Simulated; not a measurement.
# SnHgK2Se4, r2SCAN: a self-consistent calculation at fixed positions

Program: an electronic-structure code (development build), plane waves with its own PAW datasets. The cell is strained, with displaced atoms. It was generated, and needn't be a real material.

## Input

Lengths are in Å, energies in eV and positions fractional. Keys for the starting density, mixing and convergence are left out.

```yaml
crystal:
  lattice:
    - [-3.987361, 3.972576, 3.436331]
    - [3.978676, -3.965404, 3.417923]
    - [3.960023, 3.938066, -3.428005]
  atoms:
    - { symbol: Sn, position: [0.510043, 0.519603, 0.035105] }
    - { symbol: Hg, position: [0.016076, 0.972667, 0.978005] }
    - { symbol: K, position: [0.507098, 0.991043, 0.455193] }
    - { symbol: K, position: [0.985266, 0.486201, 0.465356] }
    - { symbol: Se, position: [0.539715, 0.574865, 0.67149] }
    - { symbol: Se, position: [0.45886, 0.086457, 0.0022] }
    - { symbol: Se, position: [0.935618, 0.923574, 0.329782] }
    - { symbol: Se, position: [0.079677, 0.409769, 0.981595] }
kpoints:
  mp_grid: { grid: [4, 4, 3], shift: [0.0, 0.0, 0.5] }
magnetization:
  spin_polarized: false
scf:
  occupations: { method: fermi_dirac }
  lower_state_search: "off"
hamiltonian:
  pseudopotentials: { kind: paw }
  xc: r2scan
basis:
  ecutwfc: 500
```

## Result

- Free energy: -44870.2313 eV per cell, -5608.7789 eV per atom (its zero depends on the PAW datasets)
- Energy extrapolated to zero smearing: -44870.2313 eV per cell
- Valence electrons: 116
- k-points at the start of the run: 26
- Spin: not polarised

Electrons near each atom are the smooth valence density's integral over a sphere (radii in Å: Sn 1.40, Hg 1.40, K 1.40, Se 1.40). The spheres may overlap, only waves up to 11 Å⁻¹ are summed, and the values aren't ionic charges.

| Atom | Electrons |
|---|---|
| Sn 1 | 12.34 |
| Hg 2 | 18.67 |
| K 3 | 7.85 |
| K 4 | 7.86 |
| Se 5 | 15.11 |
| Se 6 | 15.07 |
| Se 7 | 15.15 |
| Se 8 | 15.11 |

Long-wave Fourier components of the smooth valence density, as its integral over the cell times exp(-iG·r), in electrons:

| h k l | d, Å | Re | Im |
|---|---|---|---|
| 1 -1 0 | 5.623 | 24.9 | 1.02 |
| 0 0 1 | 5.584 | 28.9 | -2.21 |
| 1 0 -1 | 5.194 | 1.37 | -0.04 |
| 1 0 0 | 5.186 | 3.61 | -1.37 |
| 0 1 0 | 5.181 | 5.57 | 2.08 |
| 0 1 -1 | 5.175 | 5.16 | 2.72 |
| 1 -1 -1 | 3.969 | 12.9 | -5.09 |
| 1 -1 1 | 3.955 | 5.11 | -0.74 |
| 1 1 -1 | 3.427 | -12.4 | -0.57 |
| 2 -1 -1 | 3.162 | 7.49 | 31.9 |
| 2 -1 0 | 3.156 | 8.58 | 19.2 |
| 1 -2 0 | 3.153 | 1.16 | -42.1 |
| 1 -2 1 | 3.148 | 2.51 | -35.6 |
| 1 0 -2 | 3.146 | 4.39 | -39.1 |

This state isn't known to be the ground state.
